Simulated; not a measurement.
# Li4SO8, a composed functional: a self-consistent calculation at fixed positions

Program: an electronic-structure code (development build), plane waves with its own PAW datasets. The cell is a crystal's, with a point defect. It was generated, and needn't be a real material.

## Input

Lengths are in Å, energies in eV and positions fractional. Keys for the starting density, mixing and convergence are left out.

```yaml
crystal:
  lattice:
    - [2.69835, 3.956969, 0.015438]
    - [2.591693, -3.885098, -0.033362]
    - [0.020217, -0.037092, -6.22614]
  atoms:
    - { symbol: Li, position: [0.489258, 0.46941, 0.006465] }
    - { symbol: Li, position: [0.507241, 0.476581, 0.474166] }
    - { symbol: Li, position: [0.207541, 0.756758, 0.757161] }
    - { symbol: Li, position: [0.805155, 0.190696, 0.230998] }
    - { symbol: S, position: [0.874495, 0.094077, 0.744752] }
    - { symbol: O, position: [0.268755, 0.756184, 0.422678] }
    - { symbol: O, position: [0.736358, 0.245132, 0.965188] }
    - { symbol: O, position: [0.79165, 0.245009, 0.541896] }
    - { symbol: O, position: [0.283278, 0.787781, 0.084161] }
    - { symbol: O, position: [0.683131, 0.78753, 0.749822] }
    - { symbol: O, position: [0.268561, 0.170142, 0.231112] }
    - { symbol: O, position: [0.817688, 0.790041, 0.239727] }
    - { symbol: O, position: [0.165947, 0.208725, 0.757478] }
kpoints:
  mp_grid: { grid: [4, 4, 3], shift: [0.5, 0.0, 0.5] }
magnetization:
  spin_polarized: false
scf:
  occupations: { method: fermi_dirac, width: 0.029 }
  lower_state_search: "off"
hamiltonian:
  pseudopotentials: { kind: paw }
  xc: { exchange: r2scan, correlation: pbe }
basis:
  ecutwfc: 500
```

## Result

- Free energy: -6260.8167 eV per cell, -481.6013 eV per atom (its zero depends on the PAW datasets)
- Energy extrapolated to zero smearing: -6260.7973 eV per cell
- Valence electrons: 66
- k-points at the start of the run: 24
- Spin: not polarised

Electrons near each atom are the smooth valence density's integral over a sphere (radii in Å: Li 1.40, S 1.32, O 0.95). The spheres may overlap, only waves up to 11 Å⁻¹ are summed, and the values aren't ionic charges.

| Atom | Electrons |
|---|---|
| Li 1 | 3.49 |
| Li 2 | 3.03 |
| Li 3 | 2.83 |
| Li 4 | 4.03 |
| S 5 | 10.37 |
| O 6 | 5.28 |
| O 7 | 5.70 |
| O 8 | 5.89 |
| O 9 | 5.26 |
| O 10 | 6.13 |
| O 11 | 5.30 |
| O 12 | 5.30 |
| O 13 | 6.27 |

Long-wave Fourier components of the smooth valence density, as its integral over the cell times exp(-iG·r), in electrons:

| h k l | d, Å | Re | Im |
|---|---|---|---|
| 0 0 1 | 6.226 | 1.51 | 1.25 |
| 1 0 0 | 4.441 | 0.77 | 2.82 |
| 0 1 0 | 4.330 | 7.65 | -2.56 |
| 1 -1 0 | 3.920 | -0.86 | 5.43 |
| 1 0 -1 | 3.617 | 3.93 | -2.53 |
| 1 0 1 | 3.613 | -7.57 | 2.13 |
| 0 1 1 | 3.576 | 6.29 | -0.42 |
| 0 1 -1 | 3.534 | -3.89 | -1.43 |
| 1 -1 -1 | 3.336 | 9.09 | -4.16 |
| 1 -1 1 | 3.299 | -7.73 | -0.24 |
| 0 0 2 | 3.113 | -7.10 | -1.69 |
| 1 1 0 | 2.644 | 10.1 | -4.06 |
| 1 0 -2 | 2.550 | -7.68 | 2.55 |
| 1 0 2 | 2.547 | -6.28 | 0.78 |

This state isn't known to be the ground state.
